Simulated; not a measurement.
# CsTa3O10Ca2, a composed functional: a self-consistent calculation at fixed positions

Program: an electronic-structure code (development build), plane waves with its own PAW datasets. The cell matches entry 1522043 of the Crystallography Open Database, at 1.000 times its volume per atom.

## Input

Lengths are in Å, energies in eV and positions fractional. Keys for the starting density, mixing and convergence are left out.

```yaml
crystal:
  lattice:
    - [3.8659, 0.0, 0.0]
    - [0.0, 3.8659, 0.0]
    - [0.0, 0.0, 15.2538]
  atoms:
    - { symbol: Cs, position: [0.5, 0.5, 0.5] }
    - { symbol: Ta, position: [0.0, 0.0, 0.0] }
    - { symbol: Ta, position: [0.0, 0.0, 0.2788] }
    - { symbol: Ta, position: [0.0, 0.0, 0.7212] }
    - { symbol: O, position: [0.0, 0.5, 0.255] }
    - { symbol: O, position: [0.5, 0.0, 0.255] }
    - { symbol: O, position: [0.0, 0.5, 0.745] }
    - { symbol: O, position: [0.5, 0.0, 0.745] }
    - { symbol: O, position: [0.0, 0.0, 0.125] }
    - { symbol: O, position: [0.0, 0.0, 0.875] }
    - { symbol: O, position: [0.0, 0.0, 0.391] }
    - { symbol: O, position: [0.0, 0.0, 0.609] }
    - { symbol: Ca, position: [0.5, 0.5, 0.146] }
    - { symbol: Ca, position: [0.5, 0.5, 0.854] }
    - { symbol: O, position: [0.0, 0.5, 0.0] }
    - { symbol: O, position: [0.5, 0.0, 0.0] }
kpoints:
  mp_grid: { grid: [5, 5, 2], shift: [0.0, 0.0, 0.5] }
magnetization:
  spin_polarized: false
scf:
  occupations: { method: fermi_dirac }
  lower_state_search: "off"
hamiltonian:
  pseudopotentials: { kind: paw }
  xc: { exchange: { b88: 0.13, slater: 0.87 }, correlation: lyp }
basis:
  ecutwfc: 420
```

## Result

- Free energy: -43425.1481 eV per cell, -2714.0718 eV per atom (its zero depends on the PAW datasets)
- Energy extrapolated to zero smearing: -43425.1481 eV per cell
- Valence electrons: 128
- k-points at the start of the run: 6
- Spin: not polarised

Electrons near each atom are the smooth valence density's integral over a sphere (radii in Å: Cs 1.40, Ta 1.40, O 0.95, Ca 1.40). The spheres may overlap, only waves up to 11 Å⁻¹ are summed, and the values aren't ionic charges.

| Atom | Electrons |
|---|---|
| Cs 1 | 6.65 |
| Ta 2 | 12.54 |
| Ta 3 | 12.51 |
| Ta 4 | 12.51 |
| O 5 | 5.78 |
| O 6 | 5.78 |
| O 7 | 5.78 |
| O 8 | 5.78 |
| O 9 | 5.72 |
| O 10 | 5.72 |
| O 11 | 5.77 |
| O 12 | 5.77 |
| Ca 13 | 8.39 |
| Ca 14 | 8.39 |
| O 15 | 5.81 |
| O 16 | 5.81 |

Long-wave Fourier components of the smooth valence density, as its integral over the cell times exp(-iG·r), in electrons:

| h k l | d, Å | Re | Im |
|---|---|---|---|
| 0 0 1 | 15.254 | 21.6 | 0.00 |
| 0 0 2 | 7.627 | -16.3 | 0.00 |
| 0 0 3 | 5.085 | 9.96 | 0.00 |
| 0 1 0 | 3.866 | 27.2 | 0.00 |
| 1 0 0 | 3.866 | 27.2 | 0.00 |
| 0 0 4 | 3.813 | 23.8 | 0.00 |
| 0 1 1 | 3.747 | 0.75 | 0.00 |
| 0 1 -1 | 3.747 | 0.75 | 0.00 |
| 1 0 1 | 3.747 | 0.75 | 0.00 |
| 1 0 -1 | 3.747 | 0.75 | 0.00 |
| 0 1 2 | 3.448 | -5.01 | 0.00 |
| 0 1 -2 | 3.448 | -5.01 | 0.00 |
| 1 0 2 | 3.448 | -5.01 | 0.00 |
| 1 0 -2 | 3.448 | -5.01 | 0.00 |

This state isn't known to be the ground state.
